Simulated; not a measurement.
# Ru2TiSn, r2SCAN0: a self-consistent calculation at fixed positions

Program: an electronic-structure code (development build), plane waves with its own PAW datasets. The cell is a known structure type with other elements put in, at an estimated volume. It was generated, and needn't be a real material.

## Input

Lengths are in Å, energies in eV and positions fractional. Keys for the starting density, mixing and convergence are left out.

```yaml
crystal:
  lattice:
    - [0.0, 3.113683, 3.113683]
    - [3.113683, 0.0, 3.113683]
    - [3.113683, 3.113683, 0.0]
  atoms:
    - { symbol: Ru, position: [0.25, 0.25, 0.25] }
    - { symbol: Ru, position: [0.75, 0.75, 0.75] }
    - { symbol: Ti, position: [0.5, 0.5, 0.5] }
    - { symbol: Sn, position: [0.0, 0.0, 0.0] }
kpoints:
  mp_grid: { grid: [3, 3, 3], shift: [0, 0, 0] }
magnetization:
  spin_polarized: false
scf:
  occupations: { method: fermi_dirac }
hamiltonian:
  pseudopotentials: { kind: paw }
  xc: r2scan0
basis:
  ecutwfc: 500
```

## Result

The hybrid ran on the mesh above. Its free energy and density were then corrected to a 5×5×5 mesh, by adding the change that an r2SCAN run showed between the two meshes.

- Free energy: -20323.1108 eV per cell, -5080.7777 eV per atom (its zero depends on the PAW datasets)
- Valence electrons: 58
- k-points at the start of the run: 4
- Spin: not polarised

Electrons near each atom are the smooth valence density's integral over a sphere (radii in Å: Ru 1.40, Ti 1.40, Sn 1.40). The spheres may overlap, only waves up to 11 Å⁻¹ are summed, and the values aren't ionic charges.

| Atom | Electrons |
|---|---|
| Ru 1 | 15.38 |
| Ru 2 | 15.38 |
| Ti 3 | 11.03 |
| Sn 4 | 12.65 |

Long-wave Fourier components of the smooth valence density, as the integral over the cell of the density times exp(-iG·r), in electrons:

| h k l | d, Å | Re | Im |
|---|---|---|---|
| 0 0 1 | 3.595 | 1.15 | 0.00 |
| 0 1 0 | 3.595 | 1.15 | 0.00 |
| 1 0 0 | 3.595 | 1.15 | 0.00 |
| 1 1 1 | 3.595 | 1.15 | 0.00 |
| 0 1 1 | 3.114 | -4.20 | 0.00 |
| 1 0 1 | 3.114 | -4.20 | 0.00 |
| 1 1 0 | 3.114 | -4.20 | 0.00 |
| 0 1 -1 | 2.202 | 24.5 | 0.00 |
| 1 0 -1 | 2.202 | 24.5 | 0.00 |
| 1 1 2 | 2.202 | 24.5 | 0.00 |
| 1 2 1 | 2.202 | 24.5 | 0.00 |
| 1 -1 0 | 2.202 | 24.5 | 0.00 |
| 2 1 1 | 2.202 | 24.5 | 0.00 |
| 0 1 2 | 1.878 | 0.48 | 0.00 |

This state isn't known to be the ground state.
